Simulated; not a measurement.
# Mo2Ga3Er2, r2SCAN +U: a self-consistent calculation at fixed positions

Program: an electronic-structure code (development build), plane waves with its own PAW datasets. The cell is a known structure type with other elements put in, at an estimated volume. It was generated, and needn't be a real material.

## Input

Lengths are in Å, energies in eV and positions fractional. Keys for the starting density, mixing and convergence are left out.

```yaml
crystal:
  lattice:
    - [0.0, 3.597098, 0.0]
    - [6.283072, -1.798549, 0.0]
    - [2.22415, 0.0, -5.710524]
  atoms:
    - { symbol: Mo, position: [0.1516, 0.3032, 0.6722] }
    - { symbol: Mo, position: [0.8484, 0.6968, 0.3278] }
    - { symbol: Ga, position: [0.0, 0.0, 0.0] }
    - { symbol: Er, position: [0.3896, 0.7792, 0.8278] }
    - { symbol: Er, position: [0.6104, 0.2208, 0.1722] }
    - { symbol: Ga, position: [0.7511, 0.5022, 0.7382] }
    - { symbol: Ga, position: [0.2489, 0.4978, 0.2618] }
kpoints:
  mp_grid: { grid: [5, 3, 3], shift: [0.5, 0.5, 0.0] }
magnetization:
  spin_polarized: false
scf:
  occupations: { method: fermi_dirac, width: 0.0437 }
hamiltonian:
  pseudopotentials: { kind: paw }
  xc: r2scan
  hubbard:
    projectors: all-electron-ortho-atomic
    sites: [{ species: Er, l: f, u_eff: 6.17 }]
basis:
  ecutwfc: 500
```

## Result

- Free energy: -45491.2824 eV per cell, -6498.7546 eV per atom (its zero depends on the PAW datasets)
- Energy extrapolated to zero smearing: -45491.2615 eV per cell
- Valence electrons: 111
- k-points at the start of the run: 23
- Spin: not polarised

Electrons near each atom are the smooth valence density's integral over a sphere (radii in Å: Mo 1.40, Ga 1.40, Er 1.40). The spheres may overlap, only waves up to 11 Å⁻¹ are summed, and the values aren't ionic charges.

| Atom | Electrons |
|---|---|
| Mo 1 | 13.03 |
| Mo 2 | 13.03 |
| Ga 3 | 13.09 |
| Er 4 | 20.29 |
| Er 5 | 20.29 |
| Ga 6 | 13.03 |
| Ga 7 | 13.03 |

Eigenvalues of the Hubbard occupation matrices (for one spin):

- Er 4 4f: 0.00 0.97 0.98 0.98 0.99 0.99 0.99
- Er 5 4f: 0.00 0.97 0.98 0.98 0.99 0.99 0.99

Long-wave Fourier components of the smooth valence density, as its integral over the cell times exp(-iG·r), in electrons:

| h k l | d, Å | Re | Im |
|---|---|---|---|
| 0 1 0 | 5.855 | -12.4 | 0.00 |
| 0 0 1 | 5.710 | 17.0 | 0.00 |
| 0 1 1 | 5.121 | 5.81 | 0.00 |
| 0 1 -1 | 3.502 | 30.0 | 0.00 |
| 1 0 0 | 3.438 | -4.11 | 0.00 |
| 1 -1 0 | 3.438 | -4.11 | 0.00 |
| 0 2 1 | 3.102 | -17.1 | 0.00 |
| 1 0 1 | 3.095 | 3.99 | 0.00 |
| 1 -1 -1 | 3.095 | 3.99 | 0.00 |
| 0 1 2 | 3.037 | -8.90 | 0.00 |
| 0 2 0 | 2.927 | -11.7 | 0.00 |
| 0 0 2 | 2.855 | -32.8 | 0.00 |
| 1 0 -1 | 2.816 | -14.0 | 0.00 |
| 1 -1 1 | 2.816 | -14.0 | 0.00 |

This state isn't known to be the ground state.
